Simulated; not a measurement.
# Yb2Au8, PBE +U: a self-consistent calculation at fixed positions

Program: an electronic-structure code (development build), plane waves with its own PAW datasets. The cell matches entry 1510541 of the Crystallography Open Database, at 1.002 times its volume per atom.

## Input

Lengths are in Å, energies in eV and positions fractional. Keys for the starting density, mixing and convergence are left out.

```yaml
crystal:
  lattice:
    - [0.0, 0.0, 4.13143194]
    - [-6.6335104, 6.6335104, 0.0]
    - [3.3167552, 3.3167552, -2.06571597]
  atoms:
    - { symbol: Yb, position: [0.0, 0.0, 0.0] }
    - { symbol: Yb, position: [0.5, 0.5, 0.0] }
    - { symbol: Au, position: [0.3, 0.1, 0.6] }
    - { symbol: Au, position: [0.8, 0.6, 0.6] }
    - { symbol: Au, position: [0.4, 0.8, 0.8] }
    - { symbol: Au, position: [0.9, 0.3, 0.8] }
    - { symbol: Au, position: [0.2, 0.4, 0.4] }
    - { symbol: Au, position: [0.7, 0.9, 0.4] }
    - { symbol: Au, position: [0.1, 0.7, 0.2] }
    - { symbol: Au, position: [0.6, 0.2, 0.2] }
kpoints:
  mp_grid: { grid: [5, 2, 4], shift: [0.0, 0.0, 0.5] }
magnetization:
  spin_polarized: true
scf:
  occupations: { method: fermi_dirac }
hamiltonian:
  pseudopotentials: { kind: paw }
  xc: pbe
  hubbard:
    projectors: all-electron-ortho-atomic
    sites: [{ species: Yb, l: f, u: 5.06, j: 0.48 }]
basis:
  ecutwfc: 420
```

## Result

- Free energy: -132788.0959 eV per cell, -13278.8096 eV per atom (its zero depends on the PAW datasets)
- Energy extrapolated to zero smearing: -132788.0304 eV per cell
- Valence electrons: 200
- k-points at the start of the run: 20
- Spin: collinear, with every site's spin moment under 0.01 μB

Electrons near each atom are the smooth valence density's integral over a sphere (radii in Å: Yb 1.40, Au 1.40). The spheres may overlap, only waves up to 11 Å⁻¹ are summed, and the values aren't ionic charges.

| Atom | Electrons |
|---|---|
| Yb 1 | 22.32 |
| Yb 2 | 22.32 |
| Au 3 | 17.89 |
| Au 4 | 17.89 |
| Au 5 | 17.89 |
| Au 6 | 17.89 |
| Au 7 | 17.89 |
| Au 8 | 17.89 |
| Au 9 | 17.89 |
| Au 10 | 17.89 |

Long-wave Fourier components of the smooth valence density, as its integral over the cell times exp(-iG·r), in electrons:

| h k l | d, Å | Re | Im |
|---|---|---|---|
| 0 2 0 | 4.691 | 9.49 | 0.00 |
| 0 0 1 | 4.691 | 9.48 | 0.00 |
| 1 1 0 | 3.507 | 9.42 | 0.00 |
| 1 1 -1 | 3.507 | 9.42 | 0.00 |
| 1 -1 0 | 3.507 | 9.43 | 0.00 |
| 1 -1 -1 | 3.507 | 9.43 | 0.00 |
| 0 2 -1 | 3.317 | 9.42 | 0.00 |
| 0 2 1 | 3.317 | 9.42 | 0.00 |
| 1 3 -1 | 2.410 | 102 | 0.00 |
| 1 -3 0 | 2.410 | 102 | 0.00 |
| 1 -1 1 | 2.410 | 9.88 | 0.00 |
| 1 1 1 | 2.410 | 102 | 0.00 |
| 1 1 -2 | 2.410 | 9.88 | 0.00 |
| 1 3 0 | 2.410 | 9.89 | 0.00 |

This state isn't known to be the ground state.
